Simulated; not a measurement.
# Na4Au2Ta2, r2SCAN: a self-consistent calculation at fixed positions

Program: an electronic-structure code (development build), plane waves with its own PAW datasets. The cell is a known structure type with other elements put in, at an estimated volume. It was generated, and needn't be a real material.

## Input

Lengths are in Å, energies in eV and positions fractional. Keys for the starting density, mixing and convergence are left out.

```yaml
crystal:
  lattice:
    - [4.345389, 3.63846, 0.0]
    - [4.345389, -3.63846, 0.0]
    - [0.0, 0.0, -5.5269]
  atoms:
    - { symbol: Na, position: [0.683, 0.963, 0.722] }
    - { symbol: Na, position: [0.317, 0.037, 0.222] }
    - { symbol: Na, position: [0.963, 0.683, 0.278] }
    - { symbol: Na, position: [0.037, 0.317, 0.778] }
    - { symbol: Au, position: [0.5052, 0.5052, 0.0] }
    - { symbol: Au, position: [0.4948, 0.4948, 0.5] }
    - { symbol: Ta, position: [0.2158, 0.7842, 0.75] }
    - { symbol: Ta, position: [0.7842, 0.2158, 0.25] }
kpoints:
  mp_grid: { grid: [3, 3, 3], shift: [0.0, 0.0, 0.0] }
magnetization:
  spin_polarized: false
scf:
  occupations: { method: gaussian, width: 0.0518 }
  lower_state_search: "off"
hamiltonian:
  pseudopotentials: { kind: paw }
  xc: r2scan
basis:
  ecutwfc: 500
```

## Result

- Free energy: -52161.3410 eV per cell, -6520.1676 eV per atom (its zero depends on the PAW datasets)
- Energy extrapolated to zero smearing: -52161.3334 eV per cell
- Valence electrons: 100
- k-points at the start of the run: 8
- Spin: not polarised

Electrons near each atom are the smooth valence density's integral over a sphere (radii in Å: Na 1.40, Au 1.40, Ta 1.40). The spheres may overlap, only waves up to 11 Å⁻¹ are summed, and the values aren't ionic charges.

| Atom | Electrons |
|---|---|
| Na 1 | 8.41 |
| Na 2 | 8.41 |
| Na 3 | 8.41 |
| Na 4 | 8.41 |
| Au 5 | 18.09 |
| Au 6 | 18.09 |
| Ta 7 | 11.19 |
| Ta 8 | 11.19 |

Long-wave Fourier components of the smooth valence density, as its integral over the cell times exp(-iG·r), in electrons:

| h k l | d, Å | Re | Im |
|---|---|---|---|
| 0 1 0 | 5.579 | -19.3 | 0.00 |
| 1 0 0 | 5.579 | -19.3 | 0.00 |
| 1 1 0 | 4.345 | 29.5 | 0.00 |
| 0 1 1 | 3.926 | -6.65 | -1.99 |
| 0 1 -1 | 3.926 | 6.65 | -1.99 |
| 1 0 1 | 3.926 | 6.65 | -1.99 |
| 1 0 -1 | 3.926 | -6.65 | -1.99 |
| 1 -1 0 | 3.639 | 7.27 | 0.00 |
| 1 1 1 | 3.416 | 0.00 | -5.61 |
| 1 1 -1 | 3.416 | 0.00 | -5.61 |
| 1 -1 1 | 3.039 | -20.5 | 0.00 |
| 1 -1 -1 | 3.039 | 20.5 | 0.00 |
| 0 2 0 | 2.790 | 14.0 | 0.00 |
| 2 0 0 | 2.790 | 14.0 | 0.00 |

This state isn't known to be the ground state.
